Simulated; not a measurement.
# O6Pb2TeMg, PBEsol: a self-consistent calculation at fixed positions

Program: an electronic-structure code (development build), plane waves with its own PAW datasets. The cell is strained, with displaced atoms. It was generated, and needn't be a real material.

## Input

Lengths are in Å, energies in eV and positions fractional. Keys for the starting density, mixing and convergence are left out.

```yaml
crystal:
  lattice:
    - [0.006269, 4.097373, 3.917594]
    - [4.129426, -0.059839, 3.983702]
    - [4.004757, 4.038812, 0.064831]
  atoms:
    - { symbol: O, position: [0.745317, 0.259291, 0.250388] }
    - { symbol: O, position: [0.262372, 0.747133, 0.264559] }
    - { symbol: O, position: [0.260992, 0.739959, 0.731965] }
    - { symbol: O, position: [0.751723, 0.257817, 0.737681] }
    - { symbol: O, position: [0.272934, 0.262487, 0.735884] }
    - { symbol: O, position: [0.722199, 0.735077, 0.274626] }
    - { symbol: Pb, position: [0.25389, 0.240188, 0.2442] }
    - { symbol: Pb, position: [0.748505, 0.754537, 0.751053] }
    - { symbol: Te, position: [0.512293, 0.489596, 0.521135] }
    - { symbol: Mg, position: [0.993646, 0.987761, 0.029511] }
kpoints:
  mp_grid: { grid: [4, 4, 4], shift: [0.0, 0.0, 0.5] }
magnetization:
  spin_polarized: false
scf:
  occupations: { method: fermi_dirac, width: 0.0312 }
  lower_state_search: "off"
hamiltonian:
  pseudopotentials: { kind: paw }
  xc: pbesol
basis:
  ecutwfc: 420
```

## Result

- Free energy: -35687.2996 eV per cell, -3568.7300 eV per atom (its zero depends on the PAW datasets)
- Energy extrapolated to zero smearing: -35687.2996 eV per cell
- Valence electrons: 90
- k-points at the start of the run: 32
- Spin: not polarised

Electrons near each atom are the smooth valence density's integral over a sphere (radii in Å: O 0.95, Pb 1.40, Te 1.40, Mg 1.40). The spheres may overlap, only waves up to 11 Å⁻¹ are summed, and the values aren't ionic charges.

| Atom | Electrons |
|---|---|
| O 1 | 5.66 |
| O 2 | 5.64 |
| O 3 | 5.72 |
| O 4 | 5.73 |
| O 5 | 5.76 |
| O 6 | 5.82 |
| Pb 7 | 11.75 |
| Pb 8 | 11.75 |
| Te 9 | 15.71 |
| Mg 10 | 9.46 |

Long-wave Fourier components of the smooth valence density, as its integral over the cell times exp(-iG·r), in electrons:

| h k l | d, Å | Re | Im |
|---|---|---|---|
| 0 1 0 | 4.742 | -4.90 | -0.11 |
| 1 1 1 | 4.653 | -7.71 | 1.11 |
| 1 0 0 | 4.637 | -6.72 | 1.21 |
| 0 0 1 | 4.552 | -6.16 | 0.01 |
| 1 0 1 | 4.097 | 10.3 | -2.96 |
| 0 1 1 | 4.061 | 10.6 | -3.32 |
| 1 1 0 | 3.917 | 10.8 | -0.39 |
| 1 -1 0 | 2.927 | 21.4 | -1.36 |
| 1 2 1 | 2.866 | 21.2 | -1.14 |
| 1 1 2 | 2.843 | 20.6 | -4.18 |
| 2 1 1 | 2.832 | 21.1 | -0.83 |
| 0 1 -1 | 2.830 | 20.7 | 2.82 |
| 1 0 -1 | 2.774 | 20.7 | 1.65 |
| 1 -1 1 | 2.485 | -1.21 | 0.58 |

This state isn't known to be the ground state.
